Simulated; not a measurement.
# Fe5Au, r2SCAN: a self-consistent calculation at fixed positions

Program: an electronic-structure code (development build), plane waves with its own PAW datasets. The cell is a known structure type with other elements put in, at an estimated volume. It was generated, and needn't be a real material.

## Input

Lengths are in Å, energies in eV and positions fractional. Keys for the starting density, mixing and convergence are left out.

```yaml
crystal:
  lattice:
    - [0.0, 3.310661, 3.310661]
    - [3.310661, 0.0, 3.310661]
    - [3.310661, 3.310661, 0.0]
  atoms:
    - { symbol: Fe, position: [0.625, 0.625, 0.625] }
    - { symbol: Fe, position: [0.125, 0.625, 0.625] }
    - { symbol: Fe, position: [0.625, 0.625, 0.125] }
    - { symbol: Fe, position: [0.625, 0.125, 0.625] }
    - { symbol: Au, position: [0.0, 0.0, 0.0] }
    - { symbol: Fe, position: [0.25, 0.25, 0.25] }
kpoints:
  mp_grid: { grid: [5, 5, 5], shift: [0.0, 0.0, 0.0] }
magnetization:
  spin_polarized: false
scf:
  occupations: { method: fermi_dirac, width: 0.0579 }
  lower_state_search: "off"
hamiltonian:
  pseudopotentials: { kind: paw }
  xc: r2scan
basis:
  ecutwfc: 500
```

## Result

- Free energy: -35586.5096 eV per cell, -5931.0849 eV per atom (its zero depends on the PAW datasets)
- Energy extrapolated to zero smearing: -35586.4025 eV per cell
- Valence electrons: 99
- k-points at the start of the run: 10
- Spin: not polarised

Electrons near each atom are the smooth valence density's integral over a sphere (radii in Å: Fe 1.40, Au 1.40). The spheres may overlap, only waves up to 11 Å⁻¹ are summed, and the values aren't ionic charges.

| Atom | Electrons |
|---|---|
| Fe 1 | 16.22 |
| Fe 2 | 16.22 |
| Fe 3 | 16.22 |
| Fe 4 | 16.22 |
| Au 5 | 18.03 |
| Fe 6 | 15.53 |

Long-wave Fourier components of the smooth valence density, as its integral over the cell times exp(-iG·r), in electrons:

| h k l | d, Å | Re | Im |
|---|---|---|---|
| 0 1 0 | 3.823 | -4.27 | 5.34 |
| 1 0 0 | 3.823 | -4.27 | 5.34 |
| 1 1 1 | 3.823 | -4.27 | -5.34 |
| 0 0 1 | 3.823 | -4.27 | 5.34 |
| 1 1 0 | 3.311 | 0.62 | 0.00 |
| 0 1 1 | 3.311 | 0.62 | 0.00 |
| 1 0 1 | 3.311 | 0.62 | 0.00 |
| 0 1 -1 | 2.341 | 18.6 | 0.00 |
| 1 0 -1 | 2.341 | 18.6 | 0.00 |
| 1 2 1 | 2.341 | 18.6 | 0.00 |
| 1 -1 0 | 2.341 | 18.6 | 0.00 |
| 2 1 1 | 2.341 | 18.6 | 0.00 |
| 1 1 2 | 2.341 | 18.6 | 0.00 |
| 0 2 1 | 1.996 | 18.8 | 20.1 |

This state isn't known to be the ground state.
